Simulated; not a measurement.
# Cs2PdC2, PBE with spin-orbit coupling: a self-consistent calculation at fixed positions

Program: an electronic-structure code (development build), plane waves with its own PAW datasets. The cell is strained, with displaced atoms. It was generated, and needn't be a real material.

## Input

Lengths are in Å, energies in eV and positions fractional. Keys for the starting density, mixing and convergence are left out.

```yaml
crystal:
  lattice:
    - [2.647429, 4.938882, -0.057081]
    - [-2.875905, 5.070793, -0.030272]
    - [-0.025255, -0.047509, 5.270067]
  atoms:
    - { symbol: Cs, position: [0.340693, 0.3211, 0.282672] }
    - { symbol: Cs, position: [0.672084, 0.662936, 0.735619] }
    - { symbol: Pd, position: [0.987801, 0.014563, 0.009471], spin: 1, spin_axis: [-0.00479, -0.00901, 0.99995] }
    - { symbol: C, position: [0.007707, 0.009323, 0.375769] }
    - { symbol: C, position: [0.993077, 0.009007, 0.615343] }
kpoints:
  mp_grid: { grid: [4, 4, 4], shift: [0.0, 0.5, 0.5] }
magnetization:
  noncollinear: true
  spin_orbit: true
scf:
  occupations: { method: fermi_dirac }
hamiltonian:
  pseudopotentials: { kind: paw_fr }
  xc: pbe
basis:
  ecutwfc: 420
```

## Result

- Free energy: -18826.6240 eV per cell, -3765.3248 eV per atom (its zero depends on the PAW datasets)
- Energy extrapolated to zero smearing: -18826.6240 eV per cell
- Valence electrons: 44
- k-points at the start of the run: 64
- Spin: spinor wavefunctions, with every site's spin moment under 0.01 μB

Electrons near each atom are the smooth valence density's integral over a sphere (radii in Å: Cs 1.40, Pd 1.40, C 1.06). The spheres may overlap, only waves up to 11 Å⁻¹ are summed, and the values aren't ionic charges.

| Atom | Electrons |
|---|---|
| Cs 1 | 6.70 |
| Cs 2 | 6.70 |
| Pd 3 | 17.56 |
| C 4 | 4.32 |
| C 5 | 4.22 |

Long-wave Fourier components of the smooth valence density, as its integral over the cell times exp(-iG·r), in electrons:

| h k l | d, Å | Re | Im |
|---|---|---|---|
| 0 0 1 | 5.269 | 8.76 | -0.96 |
| 1 1 0 | 5.000 | 16.2 | -0.70 |
| 0 1 0 | 4.930 | 16.5 | -2.06 |
| 1 0 0 | 4.739 | 16.1 | 1.36 |
| 1 1 -1 | 3.660 | 2.94 | 0.51 |
| 0 1 1 | 3.601 | 2.41 | -1.81 |
| 0 1 -1 | 3.600 | 16.9 | 0.74 |
| 1 1 1 | 3.595 | 16.5 | -1.21 |
| 1 0 -1 | 3.554 | 16.7 | 2.04 |
| 1 0 1 | 3.493 | 2.70 | 0.71 |
| 1 2 0 | 2.914 | 21.3 | -1.40 |
| 2 1 0 | 2.796 | 20.2 | 0.26 |
| 1 -1 0 | 2.759 | 19.7 | 1.60 |
| 0 0 2 | 2.635 | 6.51 | -0.78 |

This state isn't known to be the ground state.
